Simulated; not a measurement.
# Zr2Pd, HSE06: a self-consistent calculation at fixed positions

Program: an electronic-structure code (development build), plane waves with its own PAW datasets. The cell matches entry 1522408 of the Crystallography Open Database, at 1.045 times its volume per atom.

## Input

Lengths are in Å, energies in eV and positions fractional. Keys for the starting density, mixing and convergence are left out.

```yaml
crystal:
  lattice:
    - [0.0, 3.357963, 0.0]
    - [3.357963, 0.0, 0.0]
    - [1.678982, 1.678982, -5.527151]
  atoms:
    - { symbol: Zr, position: [0.3446, 0.3446, 0.3108] }
    - { symbol: Zr, position: [0.6554, 0.6554, 0.6892] }
    - { symbol: Pd, position: [0.0, 0.0, 0.0] }
kpoints:
  mp_grid: { grid: [4, 4, 2], shift: [0, 0, 0] }
magnetization:
  spin_polarized: false
scf:
  occupations: { method: fermi_dirac }
hamiltonian:
  pseudopotentials: { kind: paw }
  xc: hse06
basis:
  ecutwfc: 420
```

## Result

The hybrid ran on the mesh above. Its free energy and density were then corrected to a 6×6×3 mesh, by adding the change that a PBE run showed between the two meshes.

- Free energy: -15349.0258 eV per cell, -5116.3419 eV per atom (its zero depends on the PAW datasets)
- Valence electrons: 42
- k-points at the start of the run: 14
- Spin: not polarised

Electrons near each atom are the smooth valence density's integral over a sphere (radii in Å: Zr 1.40, Pd 1.40). The spheres may overlap, only waves up to 11 Å⁻¹ are summed, and the values aren't ionic charges.

| Atom | Electrons |
|---|---|
| Zr 1 | 9.91 |
| Zr 2 | 9.91 |
| Pd 3 | 17.41 |

Long-wave Fourier components of the smooth valence density, as its integral over the cell times exp(-iG·r), in electrons:

| h k l | d, Å | Re | Im |
|---|---|---|---|
| 0 0 1 | 5.527 | 8.60 | 0.00 |
| 0 1 0 | 3.213 | 5.28 | 0.00 |
| 0 1 1 | 3.213 | 5.28 | 0.00 |
| 1 0 0 | 3.213 | 5.28 | 0.00 |
| 1 0 1 | 3.213 | 5.28 | 0.00 |
| 0 0 2 | 2.764 | 3.37 | 0.00 |
| 0 1 2 | 2.482 | 18.6 | 0.00 |
| 0 1 -1 | 2.482 | 18.6 | 0.00 |
| 1 0 2 | 2.482 | 18.6 | 0.00 |
| 1 0 -1 | 2.482 | 18.6 | 0.00 |
| 1 1 1 | 2.374 | 17.7 | 0.00 |
| 1 -1 0 | 2.374 | 17.7 | 0.00 |
| 1 1 0 | 2.182 | 5.65 | 0.00 |
| 1 1 2 | 2.182 | 5.63 | 0.00 |

This state isn't known to be the ground state.
